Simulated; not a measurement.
# Cl3Cr, PBEsol: a self-consistent calculation at fixed positions

Program: an electronic-structure code (development build), plane waves with its own PAW datasets. The cell is a known structure type with other elements put in, at an estimated volume. It was generated, and needn't be a real material.

## Input

Lengths are in Å, energies in eV and positions fractional. Keys for the starting density, mixing and convergence are left out.

```yaml
crystal:
  lattice:
    - [3.47059906, 0.0, 0.0]
    - [-1.73530003, 3.00562856, 0.0]
    - [0.0, 0.0, 8.49922247]
  atoms:
    - { symbol: Cl, position: [0.0, 0.0, 0.0] }
    - { symbol: Cl, position: [0.33333, 0.66667, 0.33333] }
    - { symbol: Cl, position: [0.66667, 0.33333, 0.66667] }
    - { symbol: Cr, position: [0.0, 0.0, 0.5] }
kpoints:
  mp_grid: { grid: [6, 6, 2], shift: [0.0, 0.0, 0.5] }
magnetization:
  spin_polarized: false
scf:
  occupations: { method: fermi_dirac }
  lower_state_search: "off"
hamiltonian:
  pseudopotentials: { kind: paw }
  xc: pbesol
basis:
  ecutwfc: 420
```

## Result

- Free energy: -6532.3423 eV per cell, -1633.0856 eV per atom (its zero depends on the PAW datasets)
- Energy extrapolated to zero smearing: -6532.2074 eV per cell
- Valence electrons: 35
- k-points at the start of the run: 10
- Spin: not polarised

Electrons near each atom are the smooth valence density's integral over a sphere (radii in Å: Cl 1.28, Cr 1.40). The spheres may overlap, only waves up to 11 Å⁻¹ are summed, and the values aren't ionic charges.

| Atom | Electrons |
|---|---|
| Cl 1 | 5.92 |
| Cl 2 | 6.17 |
| Cl 3 | 6.17 |
| Cr 4 | 13.17 |

Long-wave Fourier components of the smooth valence density, as its integral over the cell times exp(-iG·r), in electrons:

| h k l | d, Å | Re | Im |
|---|---|---|---|
| 0 0 1 | 8.499 | -12.9 | 0.00 |
| 0 0 2 | 4.250 | 11.3 | 0.00 |
| 0 1 0 | 3.006 | 9.36 | 0.00 |
| 1 0 0 | 3.006 | 9.36 | 0.00 |
| 1 -1 0 | 3.006 | 9.36 | 0.00 |
| 0 1 1 | 2.834 | 0.49 | 0.00 |
| 0 1 -1 | 2.834 | -8.91 | 0.00 |
| 1 0 1 | 2.834 | -8.91 | 0.00 |
| 1 0 -1 | 2.834 | 0.49 | 0.00 |
| 1 -1 1 | 2.834 | 0.49 | 0.00 |
| 1 -1 -1 | 2.834 | -8.91 | 0.00 |
| 0 0 3 | 2.833 | 0.38 | 0.00 |
| 0 1 2 | 2.454 | 7.90 | 0.00 |
| 0 1 -2 | 2.454 | 15.2 | 0.00 |

This state isn't known to be the ground state.
